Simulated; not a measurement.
# LaS2RbSe, a composed functional: a self-consistent calculation at fixed positions

Program: an electronic-structure code (development build), plane waves with its own PAW datasets. The cell is a crystal's, with a point defect. It was generated, and needn't be a real material.

## Input

Lengths are in Å, energies in eV and positions fractional. Keys for the starting density, mixing and convergence are left out.

```yaml
crystal:
  lattice:
    - [4.539638, 0.046584, -0.014207]
    - [-2.229476, 3.884061, 0.021363]
    - [-2.281648, 1.308454, 8.078302]
  atoms:
    - { symbol: La, position: [0.488757, 0.502216, 0.49268] }
    - { symbol: S, position: [0.252003, 0.784205, 0.69997] }
    - { symbol: S, position: [0.77447, 0.230318, 0.294962] }
    - { symbol: Rb, position: [0.997207, 0.990562, 0.993661] }
    - { symbol: Se, position: [0.159027, 0.882652, 0.382511] }
kpoints:
  mp_grid: { grid: [5, 5, 3], shift: [0.0, 0.0, 0.5] }
magnetization:
  spin_polarized: false
scf:
  occupations: { method: gaussian, width: 0.0698 }
  lower_state_search: "off"
hamiltonian:
  pseudopotentials: { kind: paw }
  xc: { exchange: { b88: 0.17, rpbe: 0.83 }, correlation: lda }
basis:
  ecutwfc: 420
```

## Result

- Free energy: -17006.9566 eV per cell, -3401.3913 eV per atom (its zero depends on the PAW datasets)
- Energy extrapolated to zero smearing: -17006.9508 eV per cell
- Valence electrons: 48
- k-points at the start of the run: 38
- Spin: not polarised

Electrons near each atom are the smooth valence density's integral over a sphere (radii in Å: La 1.40, S 1.32, Rb 1.40, Se 1.40). The spheres may overlap, only waves up to 11 Å⁻¹ are summed, and the values aren't ionic charges.

| Atom | Electrons |
|---|---|
| La 1 | 8.41 |
| S 2 | 5.34 |
| S 3 | 5.36 |
| Rb 4 | 7.48 |
| Se 5 | 15.32 |

Long-wave Fourier components of the smooth valence density, as its integral over the cell times exp(-iG·r), in electrons:

| h k l | d, Å | Re | Im |
|---|---|---|---|
| 0 0 1 | 8.066 | -15.9 | -10.3 |
| 0 0 2 | 4.033 | 6.18 | 13.6 |
| 1 0 0 | 3.907 | 7.00 | -11.0 |
| 0 1 0 | 3.852 | 10.2 | 8.78 |
| 1 -1 -1 | 3.846 | 9.96 | 7.05 |
| 1 0 -1 | 3.766 | 5.83 | 12.9 |
| 0 1 1 | 3.726 | 2.36 | -11.3 |
| 1 -1 0 | 3.693 | 1.62 | -11.6 |
| 1 0 1 | 3.311 | 4.21 | 3.52 |
| 1 -1 -2 | 3.286 | 3.70 | -0.21 |
| 0 1 -1 | 3.271 | 3.36 | -0.58 |
| 1 0 -2 | 3.068 | -5.97 | -7.38 |
| 0 1 2 | 3.051 | -4.33 | 9.05 |
| 1 -1 1 | 3.019 | -3.06 | 8.60 |

This state isn't known to be the ground state.
